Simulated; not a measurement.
# Am2Br2O2, PBE +U: a self-consistent calculation at fixed positions

Program: an electronic-structure code (development build), plane waves with its own PAW datasets. The cell matches entry 1530991 of the Crystallography Open Database, at 1.002 times its volume per atom.

## Input

Lengths are in Å, energies in eV and positions fractional. Keys for the starting density, mixing and convergence are left out.

```yaml
crystal:
  lattice:
    - [3.98522, 0.0, 0.0]
    - [0.0, 3.98522, 0.0]
    - [0.0, 0.0, 7.650181]
  atoms:
    - { symbol: Am, position: [0.0, 0.5, 0.1789], spin: -4.0 }
    - { symbol: Am, position: [0.5, 0.0, 0.8211], spin: -4.0 }
    - { symbol: Br, position: [0.0, 0.5, 0.6183] }
    - { symbol: Br, position: [0.5, 0.0, 0.3817] }
    - { symbol: O, position: [0.0, 0.0, 0.0] }
    - { symbol: O, position: [0.5, 0.5, 0.0] }
kpoints:
  mp_grid: { grid: [5, 5, 3], shift: [0.5, 0.5, 0.0] }
magnetization:
  spin_polarized: true
scf:
  occupations: { method: cold, width: 0.0174 }
  lower_state_search: "off"
hamiltonian:
  pseudopotentials: { kind: paw }
  xc: pbe
  hubbard:
    projectors: all-electron-ortho-atomic
    sites:
      - { species: Am, l: f, u_eff: 6.56 }
      - { species: O, l: p, u_eff: 0.0 }
    v: [{ species: [Am, O], l: [f, p], v: 1.33, r_cut: 2.901 }]
basis:
  ecutwfc: 420
```

## Result

- Free energy: -37939.1858 eV per cell, -6323.1976 eV per atom (its zero depends on the PAW datasets)
- Valence electrons: 60
- Spin: collinear
- Total spin moment of the cell: about -12.0 μB

Electrons near each atom are the smooth valence density's integral over a sphere (radii in Å: Am 1.40, Br 1.40, O 0.95). The spheres may overlap, only waves up to 11 Å⁻¹ are summed, and the values aren't ionic charges. The spin moments are the program's own, from other spheres that don't overlap.

| Atom | Electrons | Spin moment, μB |
|---|---|---|
| Am 1 | 14.21 | -5.51 |
| Am 2 | 14.21 | -5.51 |
| Br 3 | 6.15 | 0.02 |
| Br 4 | 6.15 | 0.02 |
| O 5 | 5.67 | 0.06 |
| O 6 | 5.67 | 0.06 |

Long-wave Fourier components of the smooth valence density, as the integral over the cell of the density times exp(-iG·r), in electrons:

| h k l | d, Å | Re | Im |
|---|---|---|---|
| 0 0 1 | 7.650 | 15.5 | 0.00 |
| 0 0 2 | 3.825 | -2.41 | 0.00 |
| 0 1 1 | 3.534 | 0.00 | 13.1 |
| 0 1 -1 | 3.534 | 0.00 | -13.1 |
| 1 0 1 | 3.534 | 0.00 | -13.1 |
| 1 0 -1 | 3.534 | 0.00 | 13.1 |
| 1 1 0 | 2.818 | -12.4 | 0.00 |
| 1 -1 0 | 2.818 | -12.4 | 0.00 |
| 0 1 2 | 2.760 | 0.00 | 17.0 |
| 0 1 -2 | 2.760 | 0.00 | -17.0 |
| 1 0 2 | 2.760 | 0.00 | -17.0 |
| 1 0 -2 | 2.760 | 0.00 | 17.0 |
| 1 1 1 | 2.644 | 5.15 | 0.00 |
| 1 1 -1 | 2.644 | 5.15 | 0.00 |

This state isn't known to be the ground state. An open f shell has many self-consistent states, and a run often ends in a higher one.
